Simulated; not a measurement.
# Ag2LaIn, PBE: a self-consistent calculation at fixed positions

Program: an electronic-structure code (development build), plane waves with its own PAW datasets. The cell is a crystal's, with a point defect. It was generated, and needn't be a real material.

## Input

Lengths are in Å, energies in eV and positions fractional. Keys for the starting density, mixing and convergence are left out.

```yaml
crystal:
  lattice:
    - [0.191492, 3.501377, 3.698271]
    - [3.792284, 0.088157, 3.801606]
    - [3.767077, 3.579506, 0.113364]
  atoms:
    - { symbol: Ag, position: [0.295681, 0.250287, 0.225554] }
    - { symbol: La, position: [0.705439, 0.788298, 0.740872] }
    - { symbol: In, position: [0.015114, 0.958379, 0.018799] }
    - { symbol: Ag, position: [0.499804, 0.491544, 0.483182] }
kpoints:
  mp_grid: { grid: [5, 4, 4], shift: [0.0, 0.5, 0.0] }
magnetization:
  spin_polarized: false
scf:
  occupations: { method: fermi_dirac, width: 0.1309 }
  lower_state_search: "off"
hamiltonian:
  pseudopotentials: { kind: paw }
  xc: pbe
basis:
  ecutwfc: 420
```

## Result

- Free energy: -27029.6139 eV per cell, -6757.4035 eV per atom (its zero depends on the PAW datasets)
- Energy extrapolated to zero smearing: -27029.5575 eV per cell
- Valence electrons: 62
- k-points at the start of the run: 40
- Spin: not polarised

Electrons near each atom are the smooth valence density's integral over a sphere (radii in Å: Ag 1.40, La 1.40, In 1.40). The spheres may overlap, only waves up to 11 Å⁻¹ are summed, and the values aren't ionic charges.

| Atom | Electrons |
|---|---|
| Ag 1 | 17.99 |
| La 2 | 8.30 |
| In 3 | 11.57 |
| Ag 4 | 18.05 |

Long-wave Fourier components of the smooth valence density, as the integral over the cell of the density times exp(-iG·r), in electrons:

| h k l | d, Å | Re | Im |
|---|---|---|---|
| 1 1 1 | 4.329 | -2.79 | 6.89 |
| 0 1 0 | 4.188 | -4.49 | -7.54 |
| 0 0 1 | 4.161 | -3.67 | -11.6 |
| 1 0 0 | 4.039 | -11.6 | -9.58 |
| 1 1 0 | 3.688 | 3.94 | 6.11 |
| 0 1 1 | 3.676 | 3.46 | 2.36 |
| 1 0 1 | 3.494 | 3.68 | -0.14 |
| 1 2 1 | 2.684 | 32.3 | 2.48 |
| 1 1 2 | 2.593 | 31.4 | 3.13 |
| 2 1 1 | 2.537 | 29.8 | -2.02 |
| 0 1 -1 | 2.535 | 30.4 | -0.72 |
| 1 0 -1 | 2.531 | 29.8 | -5.07 |
| 1 -1 0 | 2.476 | 29.1 | -4.43 |
| 1 2 2 | 2.274 | -3.43 | -9.58 |

This state isn't known to be the ground state.
